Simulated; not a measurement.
# As2Se2Tm2, PBE: a self-consistent calculation at fixed positions

Program: an electronic-structure code (development build), plane waves with its own PAW datasets. The cell is a known structure type with other elements put in, then strained and with its atoms displaced. It was generated, and needn't be a real material.

## Input

Lengths are in Å, energies in eV and positions fractional. Keys for the starting density, mixing and convergence are left out.

```yaml
crystal:
  lattice:
    - [4.09482, -0.11917, 0.015427]
    - [-0.11917, 4.023649, 0.10229]
    - [0.03244, 0.215089, 8.415653]
  atoms:
    - { symbol: As, position: [0.010172, 0.007014, 0.998523] }
    - { symbol: As, position: [0.508875, 0.510107, 0.005862] }
    - { symbol: Se, position: [0.499779, 0.005173, 0.623771] }
    - { symbol: Se, position: [0.991478, 0.498491, 0.366213] }
    - { symbol: Tm, position: [0.492176, 0.981181, 0.27219] }
    - { symbol: Tm, position: [0.019399, 0.519521, 0.721005] }
kpoints:
  mp_grid: { grid: [5, 5, 2], shift: [0.5, 0.0, 0.5] }
magnetization:
  spin_polarized: false
scf:
  occupations: { method: fermi_dirac }
  lower_state_search: "off"
hamiltonian:
  pseudopotentials: { kind: paw }
  xc: pbe
basis:
  ecutwfc: 420
```

## Result

- Free energy: -46480.0970 eV per cell, -7746.6828 eV per atom (its zero depends on the PAW datasets)
- Energy extrapolated to zero smearing: -46479.7158 eV per cell
- Valence electrons: 108
- k-points at the start of the run: 25
- Spin: not polarised

Electrons near each atom are the smooth valence density's integral over a sphere (radii in Å: As 1.40, Se 1.40, Tm 1.40). The spheres may overlap, only waves up to 11 Å⁻¹ are summed, and the values aren't ionic charges.

| Atom | Electrons |
|---|---|
| As 1 | 13.90 |
| As 2 | 13.89 |
| Se 3 | 15.04 |
| Se 4 | 15.03 |
| Tm 5 | 20.84 |
| Tm 6 | 20.82 |

Long-wave Fourier components of the smooth valence density, as its integral over the cell times exp(-iG·r), in electrons:

| h k l | d, Å | Re | Im |
|---|---|---|---|
| 0 0 1 | 8.407 | 0.39 | -1.20 |
| 0 0 2 | 4.204 | -12.3 | -2.23 |
| 1 0 0 | 4.089 | -0.15 | -2.55 |
| 0 1 0 | 4.014 | 0.03 | 4.06 |
| 0 1 1 | 3.697 | 0.36 | -16.0 |
| 1 0 1 | 3.692 | 1.63 | 17.1 |
| 1 0 -1 | 3.663 | -1.92 | -17.0 |
| 0 1 -1 | 3.553 | 0.03 | 15.6 |
| 0 1 2 | 2.981 | 0.96 | -14.3 |
| 1 -1 0 | 2.953 | -32.9 | 0.11 |
| 1 0 2 | 2.946 | -1.84 | 15.0 |
| 1 0 -2 | 2.917 | 0.19 | -10.2 |
| 0 1 -2 | 2.832 | 0.95 | 7.24 |
| 1 -1 -1 | 2.813 | 37.5 | 0.06 |

This state isn't known to be the ground state.
